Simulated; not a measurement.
# BaHSiGaRbTiO3, a composed functional: a self-consistent calculation at fixed positions

Program: an electronic-structure code (development build), plane waves with its own PAW datasets. The cell is a stack of two films. It was generated, and needn't be a real material.

## Input

Lengths are in Å, energies in eV and positions fractional. Keys for the starting density, mixing and convergence are left out.

```yaml
crystal:
  lattice:
    - [4.159477, -6.2e-05, -0.066326]
    - [-7.1e-05, 4.666417, 0.151786]
    - [-0.132369, 0.262567, 8.307486]
  atoms:
    - { symbol: Ba, position: [0.85716, 0.535929, 0.260416] }
    - { symbol: H, position: [0.383173, 0.665094, 0.431389] }
    - { symbol: Si, position: [0.377937, 0.078167, 0.093107] }
    - { symbol: Ga, position: [0.376101, 0.00507, 0.43301] }
    - { symbol: Rb, position: [0.489385, 0.196046, 0.669547] }
    - { symbol: Ti, position: [0.980605, 0.672343, 0.873196] }
    - { symbol: O, position: [0.984536, 0.25386, 0.877904] }
    - { symbol: O, position: [0.978115, 0.72464, 0.65848] }
    - { symbol: O, position: [0.483042, 0.709779, 0.868774] }
kpoints:
  mp_grid: { grid: [4, 4, 2], shift: [0.5, 0.0, 0.5] }
magnetization:
  spin_polarized: false
scf:
  occupations: { method: gaussian, width: 0.1561 }
  lower_state_search: "off"
hamiltonian:
  pseudopotentials: { kind: paw }
  xc: { exchange: { pbe: 0.51, rpbe: 0.49 }, correlation: lda }
basis:
  ecutwfc: 420
```

## Result

- Free energy: -18072.5646 eV per cell, -2008.0627 eV per atom (its zero depends on the PAW datasets)
- Energy extrapolated to zero smearing: -18072.5420 eV per cell
- Valence electrons: 67
- k-points at the start of the run: 16
- Spin: not polarised

Electrons near each atom are the smooth valence density's integral over a sphere (radii in Å: Ba 1.40, H 0.66, Si 1.40, Ga 1.40, Rb 1.40, Ti 1.40, O 0.95). The spheres may overlap, only waves up to 11 Å⁻¹ are summed, and the values aren't ionic charges.

| Atom | Electrons |
|---|---|
| Ba 1 | 7.41 |
| H 2 | 0.75 |
| Si 3 | 2.86 |
| Ga 4 | 12.26 |
| Rb 5 | 7.66 |
| Ti 6 | 11.51 |
| O 7 | 5.59 |
| O 8 | 5.64 |
| O 9 | 5.62 |

Long-wave Fourier components of the smooth valence density, as its integral over the cell times exp(-iG·r), in electrons:

| h k l | d, Å | Re | Im |
|---|---|---|---|
| 0 0 1 | 8.291 | -0.93 | 12.4 |
| 0 1 0 | 4.659 | 1.95 | 8.17 |
| 0 1 1 | 4.178 | -16.2 | 0.70 |
| 1 0 0 | 4.158 | 1.96 | -3.79 |
| 0 0 2 | 4.146 | -2.88 | 17.0 |
| 0 1 -1 | 3.955 | -7.04 | 6.66 |
| 1 0 -1 | 3.765 | 12.7 | -0.03 |
| 1 0 1 | 3.670 | 10.5 | 12.5 |
| 0 1 2 | 3.201 | 3.01 | -1.45 |
| 1 1 0 | 3.105 | -15.1 | -3.37 |
| 1 -1 0 | 3.100 | -12.2 | -16.8 |
| 0 1 -2 | 3.003 | 15.2 | -1.17 |
| 1 0 -2 | 2.984 | -10.0 | -9.74 |
| 1 -1 -1 | 2.969 | 4.80 | 9.22 |

This state isn't known to be the ground state.
